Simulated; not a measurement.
# F4O4Pb8Cl4, r2SCAN: a self-consistent calculation at fixed positions

Program: an electronic-structure code (development build), plane waves with its own PAW datasets. The cell is a crystal's, with a point defect. It was generated, and needn't be a real material.

## Input

Lengths are in Å, energies in eV and positions fractional. Keys for the starting density, mixing and convergence are left out.

```yaml
crystal:
  lattice:
    - [-5.759536, -5.676363, -0.007561]
    - [5.708431, -5.625034, 0.051789]
    - [0.045126, 2.801136, 6.221422]
  atoms:
    - { symbol: F, position: [0.864309, 0.36304, 0.494386] }
    - { symbol: F, position: [0.371313, 0.872912, 0.518443] }
    - { symbol: F, position: [0.648425, 0.127125, 0.496411] }
    - { symbol: F, position: [0.125222, 0.624623, 0.504591] }
    - { symbol: O, position: [0.131586, 0.121685, 0.498941] }
    - { symbol: O, position: [0.628666, 0.636222, 0.504626] }
    - { symbol: Pb, position: [0.36796, 0.384258, 0.501326] }
    - { symbol: O, position: [0.869625, 0.871717, 0.496789] }
    - { symbol: Cl, position: [0.997855, 0.225571, 0.991817] }
    - { symbol: Cl, position: [0.506372, 0.716242, 0.974575] }
    - { symbol: Cl, position: [0.493633, 0.252499, 0.985979] }
    - { symbol: Cl, position: [0.981792, 0.756819, 0.019519] }
    - { symbol: Pb, position: [0.86093, 0.064156, 0.325108] }
    - { symbol: Pb, position: [0.344045, 0.556014, 0.292075] }
    - { symbol: Pb, position: [0.311895, 0.084845, 0.290276] }
    - { symbol: Pb, position: [0.801621, 0.579339, 0.279941] }
    - { symbol: Pb, position: [0.177705, 0.418189, 0.708138] }
    - { symbol: Pb, position: [0.687737, 0.91561, 0.702495] }
    - { symbol: Pb, position: [0.666269, 0.448708, 0.708509] }
    - { symbol: O, position: [0.163358, 0.94599, 0.714458] }
kpoints:
  mp_grid: { grid: [3, 3, 3], shift: [0.5, 0.5, 0.5] }
magnetization:
  spin_polarized: false
scf:
  occupations: { method: fermi_dirac }
  lower_state_search: "off"
hamiltonian:
  pseudopotentials: { kind: paw }
  xc: r2scan
basis:
  ecutwfc: 500
```

## Result

- Free energy: -105202.2809 eV per cell, -5260.1140 eV per atom (its zero depends on the PAW datasets)
- Energy extrapolated to zero smearing: -105202.0633 eV per cell
- Valence electrons: 192
- k-points at the start of the run: 14
- Spin: not polarised

Electrons near each atom are the smooth valence density's integral over a sphere (radii in Å: F 0.96, O 0.95, Pb 1.40, Cl 1.28). The spheres may overlap, only waves up to 11 Å⁻¹ are summed, and the values aren't ionic charges.

| Atom | Electrons |
|---|---|
| F 1 | 6.73 |
| F 2 | 6.65 |
| F 3 | 6.73 |
| F 4 | 6.67 |
| O 5 | 5.58 |
| O 6 | 5.70 |
| Pb 7 | 13.20 |
| O 8 | 5.58 |
| Cl 9 | 6.15 |
| Cl 10 | 6.18 |
| Cl 11 | 6.16 |
| Cl 12 | 6.16 |
| Pb 13 | 12.04 |
| Pb 14 | 12.24 |
| Pb 15 | 12.04 |
| Pb 16 | 11.83 |
| Pb 17 | 12.11 |
| Pb 18 | 11.89 |
| Pb 19 | 12.12 |
| O 20 | 5.13 |

Long-wave Fourier components of the smooth valence density, as its integral over the cell times exp(-iG·r), in electrons:

| h k l | d, Å | Re | Im |
|---|---|---|---|
| 1 0 0 | 7.687 | -6.09 | 2.18 |
| 0 1 0 | 7.657 | -11.5 | -6.85 |
| 0 0 1 | 6.232 | -55.3 | -3.37 |
| 1 0 -1 | 5.800 | 7.78 | 6.07 |
| 1 -1 0 | 5.734 | 20.5 | 7.31 |
| 0 1 -1 | 5.731 | 1.95 | 9.04 |
| 1 1 0 | 5.162 | -0.49 | 5.17 |
| 1 1 -1 | 5.131 | 1.59 | -1.56 |
| 0 1 1 | 4.258 | 2.22 | 0.79 |
| 1 -1 -1 | 4.242 | 5.34 | -2.97 |
| 1 0 1 | 4.240 | -1.33 | -2.55 |
| 1 -1 1 | 4.198 | -8.43 | -9.40 |
| 2 0 -1 | 3.848 | -20.3 | -6.19 |
| 2 0 0 | 3.844 | -24.3 | 8.95 |

This state isn't known to be the ground state.
